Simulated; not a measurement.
# Lu2Ni2O8, a composed functional: a self-consistent calculation at fixed positions

Program: an electronic-structure code (development build), plane waves with its own PAW datasets. The cell is a known structure type with other elements put in, at an estimated volume. It was generated, and needn't be a real material.

## Input

Lengths are in Å, energies in eV and positions fractional. Keys for the starting density, mixing and convergence are left out.

```yaml
crystal:
  lattice:
    - [-3.52831126, 3.52831126, 3.14477818]
    - [3.52831126, -3.52831126, 3.14477818]
    - [3.52831126, 3.52831126, -3.14477818]
  atoms:
    - { symbol: Lu, position: [0.875, 0.125, 0.75] }
    - { symbol: Lu, position: [0.125, 0.875, 0.25] }
    - { symbol: Ni, position: [0.625, 0.375, 0.25] }
    - { symbol: Ni, position: [0.375, 0.625, 0.75] }
    - { symbol: O, position: [0.6403, 0.2051, 0.4352] }
    - { symbol: O, position: [0.2051, 0.2699, 0.5648] }
    - { symbol: O, position: [0.2699, 0.2051, 0.0648] }
    - { symbol: O, position: [0.2051, 0.6403, 0.9352] }
    - { symbol: O, position: [0.3597, 0.7949, 0.5648] }
    - { symbol: O, position: [0.7949, 0.3597, 0.0648] }
    - { symbol: O, position: [0.7301, 0.7949, 0.9352] }
    - { symbol: O, position: [0.7949, 0.7301, 0.4352] }
kpoints:
  mp_grid: { grid: [4, 4, 4], shift: [0.0, 0.0, 0.0] }
magnetization:
  spin_polarized: false
scf:
  occupations: { method: fermi_dirac }
  lower_state_search: "off"
hamiltonian:
  pseudopotentials: { kind: paw }
  xc:
    exchange: { pbe: { weight: 1.0, kappa: 0.746, mu: 0.1824 } }
    correlation: pbe
basis:
  ecutwfc: 420
```

## Result

- Free energy: -45520.6155 eV per cell, -3793.3846 eV per atom (its zero depends on the PAW datasets)
- Energy extrapolated to zero smearing: -45520.4765 eV per cell
- Valence electrons: 134
- k-points at the start of the run: 13
- Spin: not polarised

Electrons near each atom are the smooth valence density's integral over a sphere (radii in Å: Lu 1.40, Ni 1.38, O 0.95). The spheres may overlap, only waves up to 11 Å⁻¹ are summed, and the values aren't ionic charges.

| Atom | Electrons |
|---|---|
| Lu 1 | 22.90 |
| Lu 2 | 22.90 |
| Ni 3 | 20.05 |
| Ni 4 | 20.05 |
| O 5 | 5.65 |
| O 6 | 5.65 |
| O 7 | 5.65 |
| O 8 | 5.65 |
| O 9 | 5.65 |
| O 10 | 5.65 |
| O 11 | 5.65 |
| O 12 | 5.65 |

Long-wave Fourier components of the smooth valence density, as its integral over the cell times exp(-iG·r), in electrons:

| h k l | d, Å | Re | Im |
|---|---|---|---|
| 0 1 0 | 4.695 | 5.17 | 0.00 |
| 0 1 -1 | 4.695 | -5.17 | 0.00 |
| 1 0 0 | 4.695 | 5.17 | 0.00 |
| 1 0 -1 | 4.695 | 5.17 | 0.00 |
| 1 -1 -1 | 3.528 | 71.6 | 0.00 |
| 1 -1 1 | 3.528 | -71.6 | 0.00 |
| 1 -2 0 | 2.821 | 4.50 | 0.00 |
| 0 1 1 | 2.821 | -4.50 | 0.00 |
| 0 1 -2 | 2.821 | 4.50 | 0.00 |
| 1 0 1 | 2.821 | 4.50 | 0.00 |
| 1 0 -2 | 2.821 | 4.50 | 0.00 |
| 1 -2 1 | 2.821 | 4.50 | 0.00 |
| 2 -1 0 | 2.821 | 4.50 | 0.00 |
| 2 -1 -1 | 2.821 | -4.50 | 0.00 |

This state isn't known to be the ground state.
